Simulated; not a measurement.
# FeGe2Cd2, PBEsol: a self-consistent calculation at fixed positions

Program: an electronic-structure code (development build), plane waves with its own PAW datasets. The cell is a known structure type with other elements put in, at an estimated volume. It was generated, and needn't be a real material.

## Input

Lengths are in Å, energies in eV and positions fractional. Keys for the starting density, mixing and convergence are left out.

```yaml
crystal:
  lattice:
    - [0.0, 4.255471, 0.0]
    - [4.255471, 0.0, 0.0]
    - [2.127735, 2.127735, -5.426658]
  atoms:
    - { symbol: Fe, position: [0.0, 0.0, 0.0] }
    - { symbol: Ge, position: [0.391, 0.391, 0.218] }
    - { symbol: Ge, position: [0.609, 0.609, 0.782] }
    - { symbol: Cd, position: [0.75, 0.25, 0.5] }
    - { symbol: Cd, position: [0.25, 0.75, 0.5] }
kpoints:
  mp_grid: { grid: [5, 5, 4], shift: [0.5, 0.5, 0.5] }
magnetization:
  spin_polarized: false
scf:
  occupations: { method: fermi_dirac }
  lower_state_search: "off"
hamiltonian:
  pseudopotentials: { kind: paw }
  xc: pbesol
basis:
  ecutwfc: 420
```

## Result

- Free energy: -29319.0491 eV per cell, -5863.8098 eV per atom (its zero depends on the PAW datasets)
- Energy extrapolated to zero smearing: -29318.8888 eV per cell
- Valence electrons: 84
- k-points at the start of the run: 30
- Spin: not polarised

Electrons near each atom are the smooth valence density's integral over a sphere (radii in Å: Fe 1.40, Ge 1.40, Cd 1.40). The spheres may overlap, only waves up to 11 Å⁻¹ are summed, and the values aren't ionic charges.

| Atom | Electrons |
|---|---|
| Fe 1 | 15.00 |
| Ge 2 | 13.10 |
| Ge 3 | 13.10 |
| Cd 4 | 18.97 |
| Cd 5 | 18.97 |

Long-wave Fourier components of the smooth valence density, as its integral over the cell times exp(-iG·r), in electrons:

| h k l | d, Å | Re | Im |
|---|---|---|---|
| 0 0 1 | 5.427 | -15.7 | 0.00 |
| 0 1 0 | 3.962 | -4.14 | 0.00 |
| 0 1 1 | 3.962 | -4.14 | 0.00 |
| 1 0 0 | 3.962 | -4.14 | 0.00 |
| 1 0 1 | 3.962 | -4.14 | 0.00 |
| 1 1 1 | 3.009 | 3.85 | 0.00 |
| 1 -1 0 | 3.009 | 3.85 | 0.00 |
| 0 1 2 | 2.756 | 19.4 | 0.00 |
| 0 1 -1 | 2.756 | 19.4 | 0.00 |
| 1 0 2 | 2.756 | 19.4 | 0.00 |
| 1 0 -1 | 2.756 | 19.4 | 0.00 |
| 0 0 2 | 2.713 | 18.9 | 0.00 |
| 1 1 0 | 2.632 | 38.4 | 0.00 |
| 1 1 2 | 2.632 | 38.4 | 0.00 |

This state isn't known to be the ground state.
